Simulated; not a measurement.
# Tb4S3N2, PBE: a self-consistent calculation at fixed positions

Program: an electronic-structure code (development build), plane waves with its own PAW datasets. The cell is a known structure type with other elements put in, then strained and with its atoms displaced. It was generated, and needn't be a real material.

## Input

Lengths are in Å, energies in eV and positions fractional. Keys for the starting density, mixing and convergence are left out.

```yaml
crystal:
  lattice:
    - [-0.069445, 3.840738, -0.091055]
    - [6.615724, -2.037803, 0.031755]
    - [0.014124, 2.101755, -7.61408]
  atoms:
    - { symbol: Tb, position: [0.10293, 0.871173, 0.646006] }
    - { symbol: Tb, position: [0.891249, 0.124315, 0.361287] }
    - { symbol: S, position: [0.004952, 0.001352, 0.006827] }
    - { symbol: "N", position: [0.287561, 0.938692, 0.365911] }
    - { symbol: "N", position: [0.694816, 0.058899, 0.644896] }
    - { symbol: S, position: [0.392524, 0.554455, 0.76793] }
    - { symbol: S, position: [0.592765, 0.440763, 0.229451] }
    - { symbol: Tb, position: [0.319538, 0.731239, 0.148383] }
    - { symbol: Tb, position: [0.754409, 0.277571, 0.850632] }
kpoints:
  mp_grid: { grid: [5, 3, 3], shift: [0.5, 0.0, 0.5] }
magnetization:
  spin_polarized: false
scf:
  occupations: { method: fermi_dirac }
  lower_state_search: "off"
hamiltonian:
  pseudopotentials: { kind: paw }
  xc: pbe
basis:
  ecutwfc: 420
```

## Result

- Free energy: -43244.2453 eV per cell, -4804.9161 eV per atom (its zero depends on the PAW datasets)
- Energy extrapolated to zero smearing: -43242.7749 eV per cell
- Valence electrons: 104
- k-points at the start of the run: 23
- Spin: not polarised

Electrons near each atom are the smooth valence density's integral over a sphere (radii in Å: Tb 1.40, S 1.32, N 1.02). The spheres may overlap, only waves up to 11 Å⁻¹ are summed, and the values aren't ionic charges.

| Atom | Electrons |
|---|---|
| Tb 1 | 17.07 |
| Tb 2 | 17.06 |
| S 3 | 5.42 |
| N 4 | 4.91 |
| N 5 | 4.90 |
| S 6 | 5.37 |
| S 7 | 5.33 |
| Tb 8 | 16.96 |
| Tb 9 | 16.99 |

Long-wave Fourier components of the smooth valence density, as its integral over the cell times exp(-iG·r), in electrons:

| h k l | d, Å | Re | Im |
|---|---|---|---|
| 0 0 1 | 7.562 | -0.64 | 0.54 |
| 0 1 0 | 6.577 | 22.9 | 0.34 |
| 0 1 1 | 4.987 | -11.3 | -0.53 |
| 0 1 -1 | 4.939 | -24.7 | 0.80 |
| 0 0 2 | 3.781 | -18.9 | -0.12 |
| 1 -1 1 | 3.648 | 7.79 | 0.68 |
| 1 0 1 | 3.585 | -21.0 | 5.28 |
| 1 -1 0 | 3.575 | -18.8 | 4.84 |
| 1 0 0 | 3.507 | 10.8 | 1.11 |
| 0 1 2 | 3.292 | 42.3 | -0.85 |
| 0 2 0 | 3.289 | -10.8 | 1.49 |
| 0 1 -2 | 3.264 | -32.6 | -0.14 |
| 1 -1 2 | 3.057 | -4.34 | -2.50 |
| 0 2 1 | 3.027 | -29.6 | 0.88 |

This state isn't known to be the ground state.
